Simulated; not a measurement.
# Te4K4Mn2, a composed functional: a self-consistent calculation at fixed positions

Program: an electronic-structure code (development build), plane waves with its own PAW datasets. The cell matches entry 1539897 of the Crystallography Open Database, at 1.019 times its volume per atom.

## Input

Lengths are in Å, energies in eV and positions fractional. Keys for the starting density, mixing and convergence are left out.

```yaml
crystal:
  lattice:
    - [0.0, 0.0, 6.917264]
    - [7.526161, 0.0, 0.0]
    - [3.76308, 7.09792, -3.458632]
  atoms:
    - { symbol: Te, position: [0.8911, 0.31, 0.7822] }
    - { symbol: Te, position: [0.1089, 0.69, 0.2178] }
    - { symbol: Te, position: [0.6089, 0.0922, 0.2178] }
    - { symbol: Te, position: [0.3911, 0.9078, 0.7822] }
    - { symbol: K, position: [0.1445, 0.1835, 0.289] }
    - { symbol: K, position: [0.8555, 0.8165, 0.711] }
    - { symbol: K, position: [0.3555, 0.4725, 0.711] }
    - { symbol: K, position: [0.6445, 0.5275, 0.289] }
    - { symbol: Mn, position: [0.25, 0.0, 0.0] }
    - { symbol: Mn, position: [0.75, 0.0, 0.0] }
kpoints:
  mp_grid: { grid: [2, 2, 2], shift: [0, 0, 0] }
magnetization:
  spin_polarized: false
scf:
  occupations: { method: fermi_dirac, width: 0.0282 }
hamiltonian:
  pseudopotentials: { kind: paw }
  xc:
    exchange: pbe
    correlation: pbe
    exx: { coeff: 0.229, omega: 0.232 }
basis:
  ecutwfc: 420
```

## Result

The hybrid ran on the mesh above. Its free energy and density were then corrected to a 3×3×3 mesh, by adding the change that a PBE run showed between the two meshes.

- Free energy: -41887.2925 eV per cell, -4188.7292 eV per atom (its zero depends on the PAW datasets)
- Valence electrons: 130
- k-points at the start of the run: 5
- Spin: not polarised

Electrons near each atom are the smooth valence density's integral over a sphere (radii in Å: Te 1.40, K 1.40, Mn 1.40). The spheres may overlap, only waves up to 11 Å⁻¹ are summed, and the values aren't ionic charges.

| Atom | Electrons |
|---|---|
| Te 1 | 14.16 |
| Te 2 | 14.16 |
| Te 3 | 14.16 |
| Te 4 | 14.16 |
| K 5 | 7.82 |
| K 6 | 7.82 |
| K 7 | 7.82 |
| K 8 | 7.82 |
| Mn 9 | 14.06 |
| Mn 10 | 14.06 |

Long-wave Fourier components of the smooth valence density, as its integral over the cell times exp(-iG·r), in electrons:

| h k l | d, Å | Re | Im |
|---|---|---|---|
| 0 0 1 | 7.098 | 31.9 | 0.00 |
| 0 1 0 | 6.649 | 32.0 | 0.00 |
| 0 1 1 | 6.649 | 32.0 | 0.00 |
| 1 1 1 | 4.138 | 22.8 | 0.00 |
| 1 1 -1 | 4.138 | -22.8 | 0.00 |
| 1 -1 0 | 4.138 | -22.8 | 0.00 |
| 1 -1 -2 | 4.138 | 22.8 | 0.00 |
| 0 1 2 | 4.006 | 27.8 | 0.00 |
| 0 1 -1 | 4.006 | 27.8 | 0.00 |
| 0 2 1 | 3.763 | -26.8 | 0.00 |
| 0 0 2 | 3.549 | -37.2 | 0.00 |
| 2 0 -1 | 3.459 | 42.5 | 0.00 |
| 0 2 0 | 3.325 | 18.0 | 0.00 |
| 0 2 2 | 3.325 | 18.0 | 0.00 |

This state isn't known to be the ground state.
